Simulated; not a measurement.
# Sn3GdS4SbHgCu2, PBE: a self-consistent calculation at fixed positions

Program: an electronic-structure code (development build), plane waves with its own PAW datasets. The cell is a stack of two films. It was generated, and needn't be a real material.

## Input

Lengths are in Å, energies in eV and positions fractional. Keys for the starting density, mixing and convergence are left out.

```yaml
crystal:
  lattice:
    - [5.974683, 0.034062, 0.006391]
    - [2.954451, -5.705139, 0.044634]
    - [0.008798, -0.059082, 8.416758]
  atoms:
    - { symbol: Sn, position: [0.057226, 0.098287, 0.158633] }
    - { symbol: Sn, position: [0.092882, 0.59916, 0.156376] }
    - { symbol: Sn, position: [0.612959, 0.565852, 0.171866] }
    - { symbol: Gd, position: [0.612968, 0.066924, 0.165679] }
    - { symbol: S, position: [0.466196, 0.315958, 0.729385] }
    - { symbol: S, position: [0.732031, 0.726708, 0.585965] }
    - { symbol: S, position: [0.043019, 0.111911, 0.433818] }
    - { symbol: S, position: [0.188574, 0.917844, 0.8339] }
    - { symbol: Sb, position: [0.549246, 0.628561, 0.77439] }
    - { symbol: Hg, position: [0.152586, 0.42519, 0.501356] }
    - { symbol: Cu, position: [0.860466, 0.015191, 0.648886] }
    - { symbol: Cu, position: [0.250662, 0.221601, 0.90239] }
kpoints:
  mp_grid: { grid: [4, 3, 2], shift: [0.0, 0.0, 0.0] }
magnetization:
  spin_polarized: false
scf:
  occupations: { method: fermi_dirac }
  lower_state_search: "off"
hamiltonian:
  pseudopotentials: { kind: paw }
  xc: pbe
basis:
  ecutwfc: 420
```

## Result

- Free energy: -64553.2763 eV per cell, -5379.4397 eV per atom (its zero depends on the PAW datasets)
- Energy extrapolated to zero smearing: -64552.8297 eV per cell
- Valence electrons: 157
- k-points at the start of the run: 14
- Spin: not polarised

Electrons near each atom are the smooth valence density's integral over a sphere (radii in Å: Sn 1.40, Gd 1.40, S 1.32, Sb 1.40, Hg 1.40, Cu 1.40). The spheres may overlap, only waves up to 11 Å⁻¹ are summed, and the values aren't ionic charges.

| Atom | Electrons |
|---|---|
| Sn 1 | 12.50 |
| Sn 2 | 12.25 |
| Sn 3 | 12.21 |
| Gd 4 | 15.93 |
| S 5 | 5.55 |
| S 6 | 5.58 |
| S 7 | 5.47 |
| S 8 | 5.64 |
| Sb 9 | 13.60 |
| Hg 10 | 18.65 |
| Cu 11 | 18.59 |
| Cu 12 | 18.68 |

Long-wave Fourier components of the smooth valence density, as its integral over the cell times exp(-iG·r), in electrons:

| h k l | d, Å | Re | Im |
|---|---|---|---|
| 0 0 1 | 8.416 | 8.44 | 2.45 |
| 0 1 0 | 5.721 | 4.62 | -19.3 |
| 1 0 0 | 5.321 | 10.8 | -9.43 |
| 1 1 0 | 5.271 | -10.5 | 6.84 |
| 0 1 1 | 4.763 | 7.19 | 0.53 |
| 0 1 -1 | 4.700 | 6.75 | -8.94 |
| 1 0 -1 | 4.507 | -21.2 | -3.11 |
| 1 0 1 | 4.488 | -14.6 | -15.9 |
| 1 1 1 | 4.485 | 0.29 | -9.03 |
| 1 1 -1 | 4.450 | -5.12 | -18.2 |
| 0 0 2 | 4.208 | -15.8 | -34.4 |
| 0 1 2 | 3.413 | 2.58 | -26.6 |
| 0 1 -2 | 3.367 | -20.6 | -3.43 |
| 1 0 -2 | 3.308 | -14.7 | -14.1 |

This state isn't known to be the ground state.
